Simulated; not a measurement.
# PaO2, r2SCAN: a self-consistent calculation at fixed positions

Program: an electronic-structure code (development build), plane waves with its own PAW datasets. The cell is strained, with displaced atoms. It was generated, and needn't be a real material.

## Input

Lengths are in Å, energies in eV and positions fractional. Keys for the starting density, mixing and convergence are left out.

```yaml
crystal:
  lattice:
    - [-0.049984, 2.921283, 2.870392]
    - [2.731451, 0.020505, 2.799904]
    - [2.746796, 2.86614, 0.005159]
  atoms:
    - { symbol: Pa, position: [0.992435, 0.041014, 0.007296] }
    - { symbol: O, position: [0.237963, 0.284453, 0.220499] }
    - { symbol: O, position: [0.720245, 0.788406, 0.756906] }
kpoints:
  mp_grid: { grid: [5, 6, 6], shift: [0.5, 0.5, 0.0] }
magnetization:
  spin_polarized: false
scf:
  occupations: { method: fermi_dirac }
  lower_state_search: "off"
hamiltonian:
  pseudopotentials: { kind: paw }
  xc: r2scan
basis:
  ecutwfc: 500
```

## Result

- Free energy: -14800.6405 eV per cell, -4933.5468 eV per atom (its zero depends on the PAW datasets)
- Energy extrapolated to zero smearing: -14800.5802 eV per cell
- Valence electrons: 25
- k-points at the start of the run: 90
- Spin: not polarised

Electrons near each atom are the smooth valence density's integral over a sphere (radii in Å: Pa 1.40, O 0.95). The spheres may overlap, only waves up to 11 Å⁻¹ are summed, and the values aren't ionic charges.

| Atom | Electrons |
|---|---|
| Pa 1 | 9.59 |
| O 2 | 5.72 |
| O 3 | 5.72 |

Long-wave Fourier components of the smooth valence density, as the integral over the cell of the density times exp(-iG·r), in electrons:

| h k l | d, Å | Re | Im |
|---|---|---|---|
| 1 0 0 | 3.330 | 5.04 | 0.20 |
| 1 1 1 | 3.251 | 4.51 | -1.35 |
| 0 0 1 | 3.246 | 6.44 | -0.17 |
| 0 1 0 | 3.221 | 5.23 | -1.37 |
| 1 0 1 | 2.882 | -4.28 | -1.79 |
| 1 1 0 | 2.831 | -4.55 | -0.04 |
| 0 1 1 | 2.763 | -4.53 | 0.11 |
| 2 1 1 | 2.047 | 8.08 | 0.28 |
| 1 -1 0 | 2.007 | 7.36 | 2.67 |
| 1 0 -1 | 2.001 | 7.70 | 0.52 |
| 0 1 -1 | 1.994 | 7.40 | -2.13 |
| 1 1 2 | 1.983 | 7.48 | -0.22 |
| 1 2 1 | 1.955 | 7.03 | -2.24 |
| 2 0 1 | 1.751 | 0.90 | 0.05 |

This state isn't known to be the ground state.
